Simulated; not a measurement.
# Cs2O4H6, r2SCAN: a self-consistent calculation at fixed positions

Program: an electronic-structure code (development build), plane waves with its own PAW datasets. The cell is strained, with displaced atoms. It was generated, and needn't be a real material.

## Input

Lengths are in Å, energies in eV and positions fractional. Keys for the starting density, mixing and convergence are left out.

```yaml
crystal:
  lattice:
    - [0.135603, 4.297862, -0.044073]
    - [4.517845, 0.135603, -0.044109]
    - [2.40458, 2.294526, -7.813217]
  atoms:
    - { symbol: Cs, position: [0.872832, 0.131257, 0.75324] }
    - { symbol: Cs, position: [0.115111, 0.879276, 0.245895] }
    - { symbol: O, position: [0.701225, 0.449273, 0.09779] }
    - { symbol: O, position: [0.451406, 0.707773, 0.588883] }
    - { symbol: O, position: [0.291431, 0.540489, 0.908835] }
    - { symbol: O, position: [0.541257, 0.285713, 0.409391] }
    - { symbol: H, position: [0.627249, 0.381397, 0.255039] }
    - { symbol: H, position: [0.37719, 0.630186, 0.753905] }
    - { symbol: H, position: [0.50508, 0.505274, 0.008705] }
    - { symbol: H, position: [0.485569, 0.996827, 0.505369] }
    - { symbol: H, position: [0.007109, 0.504524, 0.996504] }
    - { symbol: H, position: [0.485704, 0.479597, 0.4987] }
kpoints:
  mp_grid: { grid: [5, 4, 3], shift: [0.5, 0.0, 0.5] }
magnetization:
  spin_polarized: false
scf:
  occupations: { method: gaussian, width: 0.1891 }
  lower_state_search: "off"
hamiltonian:
  pseudopotentials: { kind: paw }
  xc: r2scan
basis:
  ecutwfc: 500
```

## Result

- Free energy: -13744.9675 eV per cell, -1145.4140 eV per atom (its zero depends on the PAW datasets)
- Energy extrapolated to zero smearing: -13744.9675 eV per cell
- Valence electrons: 48
- k-points at the start of the run: 31
- Spin: not polarised

Electrons near each atom are the smooth valence density's integral over a sphere (radii in Å: Cs 1.40, O 0.95, H 0.66). The spheres may overlap, only waves up to 11 Å⁻¹ are summed, and the values aren't ionic charges.

| Atom | Electrons |
|---|---|
| Cs 1 | 6.69 |
| Cs 2 | 6.69 |
| O 3 | 5.79 |
| O 4 | 5.73 |
| O 5 | 5.80 |
| O 6 | 5.79 |
| H 7 | 0.82 |
| H 8 | 0.77 |
| H 9 | 0.65 |
| H 10 | 0.68 |
| H 11 | 0.71 |
| H 12 | 0.61 |

Long-wave Fourier components of the smooth valence density, as its integral over the cell times exp(-iG·r), in electrons:

| h k l | d, Å | Re | Im |
|---|---|---|---|
| 0 0 1 | 7.767 | 0.12 | -0.25 |
| 0 1 1 | 4.354 | -8.56 | -0.25 |
| 0 1 0 | 4.310 | -8.13 | -0.58 |
| 1 0 1 | 4.157 | 9.15 | 0.13 |
| 1 0 0 | 4.116 | -8.40 | -0.16 |
| 0 0 2 | 3.883 | 0.70 | -0.19 |
| 0 1 2 | 3.433 | -3.84 | 0.34 |
| 0 1 -1 | 3.370 | -4.53 | -0.02 |
| 1 0 2 | 3.336 | -4.54 | -0.61 |
| 1 0 -1 | 3.273 | 4.19 | 0.00 |
| 1 1 1 | 3.209 | 0.48 | -0.08 |
| 1 -1 0 | 3.018 | -0.25 | -0.04 |
| 1 1 2 | 2.995 | -17.4 | -0.31 |
| 1 1 0 | 2.937 | 16.1 | 0.51 |

This state isn't known to be the ground state.
